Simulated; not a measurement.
# PtK2Br6, r2SCAN: a self-consistent calculation at fixed positions

Program: an electronic-structure code (development build), plane waves with its own PAW datasets. The cell is strained, with displaced atoms. It was generated, and needn't be a real material.

## Input

Lengths are in Å, energies in eV and positions fractional. Keys for the starting density, mixing and convergence are left out.

```yaml
crystal:
  lattice:
    - [-0.284583, 5.26004, 5.282497]
    - [4.859753, 0.026977, 4.970936]
    - [5.085043, 5.173769, -0.198312]
  atoms:
    - { symbol: Pt, position: [0.995022, 0.00498, 0.000506] }
    - { symbol: K, position: [0.246539, 0.264453, 0.250579] }
    - { symbol: K, position: [0.7437, 0.749504, 0.748313] }
    - { symbol: Br, position: [0.761261, 0.238043, 0.237729] }
    - { symbol: Br, position: [0.238654, 0.767382, 0.237483] }
    - { symbol: Br, position: [0.216619, 0.792362, 0.756644] }
    - { symbol: Br, position: [0.762902, 0.241382, 0.750927] }
    - { symbol: Br, position: [0.237114, 0.252253, 0.758712] }
    - { symbol: Br, position: [0.76163, 0.757091, 0.243977] }
kpoints:
  mp_grid: { grid: [3, 3, 3], shift: [0.0, 0.5, 0.0] }
magnetization:
  spin_polarized: false
scf:
  occupations: { method: methfessel_paxton, width: 0.028 }
  lower_state_search: "off"
hamiltonian:
  pseudopotentials: { kind: paw }
  xc: r2scan
basis:
  ecutwfc: 500
```

## Result

- Free energy: -32388.9599 eV per cell, -3598.7733 eV per atom (its zero depends on the PAW datasets)
- Energy extrapolated to zero smearing: -32388.9599 eV per cell
- Valence electrons: 78
- k-points at the start of the run: 14
- Spin: not polarised

Electrons near each atom are the smooth valence density's integral over a sphere (radii in Å: Pt 1.40, K 1.40, Br 1.40). The spheres may overlap, only waves up to 11 Å⁻¹ are summed, and the values aren't ionic charges.

| Atom | Electrons |
|---|---|
| Pt 1 | 17.08 |
| K 2 | 7.78 |
| K 3 | 7.78 |
| Br 4 | 6.17 |
| Br 5 | 6.10 |
| Br 6 | 6.22 |
| Br 7 | 6.10 |
| Br 8 | 6.07 |
| Br 9 | 6.08 |

Long-wave Fourier components of the smooth valence density, as the integral over the cell of the density times exp(-iG·r), in electrons:

| h k l | d, Å | Re | Im |
|---|---|---|---|
| 1 0 0 | 6.242 | 19.0 | 0.60 |
| 0 0 1 | 6.107 | 17.2 | -0.02 |
| 1 1 1 | 5.799 | 18.3 | -0.10 |
| 0 1 0 | 5.760 | 17.6 | -0.68 |
| 1 1 0 | 5.206 | 11.2 | -0.15 |
| 1 0 1 | 5.202 | 11.2 | 0.47 |
| 0 1 1 | 5.096 | 11.3 | 0.54 |
| 1 0 -1 | 3.835 | 16.8 | -0.07 |
| 2 1 1 | 3.719 | 16.5 | 1.32 |
| 1 -1 0 | 3.659 | 16.7 | 0.52 |
| 0 1 -1 | 3.642 | 16.2 | -1.09 |
| 1 1 2 | 3.623 | 16.2 | -0.85 |
| 1 2 1 | 3.475 | 16.1 | 0.01 |
| 2 1 0 | 3.245 | 12.3 | 0.41 |

This state isn't known to be the ground state.
